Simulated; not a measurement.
# F2S2KPd, HSE06: a self-consistent calculation at fixed positions

Program: an electronic-structure code (development build), plane waves with its own PAW datasets. The cell is a known structure type with other elements put in, at an estimated volume. It was generated, and needn't be a real material.

## Input

Lengths are in Å, energies in eV and positions fractional. Keys for the starting density, mixing and convergence are left out.

```yaml
crystal:
  lattice:
    - [1.347533, -4.116685, 0.0]
    - [0.0, 2.278887, -3.683697]
    - [5.614445, 4.116685, 0.0]
  atoms:
    - { symbol: F, position: [0.356, 0.644, 0.068] }
    - { symbol: F, position: [0.644, 0.356, 0.932] }
    - { symbol: S, position: [0.102, 0.898, 0.306] }
    - { symbol: S, position: [0.898, 0.102, 0.694] }
    - { symbol: K, position: [0.5, 0.5, 0.5] }
    - { symbol: Pd, position: [0.0, 0.0, 0.0], spin: 1.0 }
kpoints:
  mp_grid: { grid: [5, 5, 3], shift: [0, 0, 0] }
magnetization:
  spin_polarized: true
scf:
  occupations: { method: gaussian, width: 0.0159 }
hamiltonian:
  pseudopotentials: { kind: paw }
  xc: hse06
basis:
  ecutwfc: 420
```

## Result

- Free energy: -11929.7329 eV per cell, -1988.2888 eV per atom (its zero depends on the PAW datasets)
- Energy extrapolated to zero smearing: -11929.7329 eV per cell
- Valence electrons: 53
- k-points at the start of the run: 24
- Spin: collinear
- Total spin moment of the cell: about 1.0 μB

Electrons near each atom are the smooth valence density's integral over a sphere (radii in Å: F 0.96, S 1.32, K 1.40, Pd 1.40). The spheres may overlap, only waves up to 11 Å⁻¹ are summed, and the values aren't ionic charges. The spin moments are the program's own, from other spheres that don't overlap.

| Atom | Electrons | Spin moment, μB |
|---|---|---|
| F 1 | 6.64 | -0.04 |
| F 2 | 6.65 | 0.05 |
| S 3 | 5.57 | -0.19 |
| S 4 | 5.53 | 0.50 |
| K 5 | 8.01 | 0.03 |
| Pd 6 | 17.65 | 0.27 |

Long-wave Fourier components of the smooth valence density, as its integral over the cell times exp(-iG·r), in electrons:

| h k l | d, Å | Re | Im |
|---|---|---|---|
| 0 0 1 | 6.497 | 17.4 | -0.03 |
| 1 0 0 | 3.684 | 5.12 | 0.01 |
| 0 1 0 | 3.684 | 5.12 | -0.01 |
| 1 -1 -1 | 3.684 | 5.29 | 0.03 |
| 1 0 -1 | 3.501 | 17.5 | -0.01 |
| 0 1 1 | 3.501 | 17.5 | 0.01 |
| 1 -1 0 | 3.501 | 17.5 | -0.06 |
| 0 0 2 | 3.249 | 20.7 | 0.06 |
| 1 0 1 | 2.973 | 2.44 | 0.00 |
| 0 1 -1 | 2.973 | 2.44 | 0.00 |
| 1 -1 -2 | 2.973 | 2.27 | 0.03 |
| 0 1 2 | 2.703 | 3.77 | 0.01 |
| 1 -1 1 | 2.703 | 3.59 | 0.03 |
| 1 0 -2 | 2.703 | 3.77 | -0.01 |

This state isn't known to be the ground state.
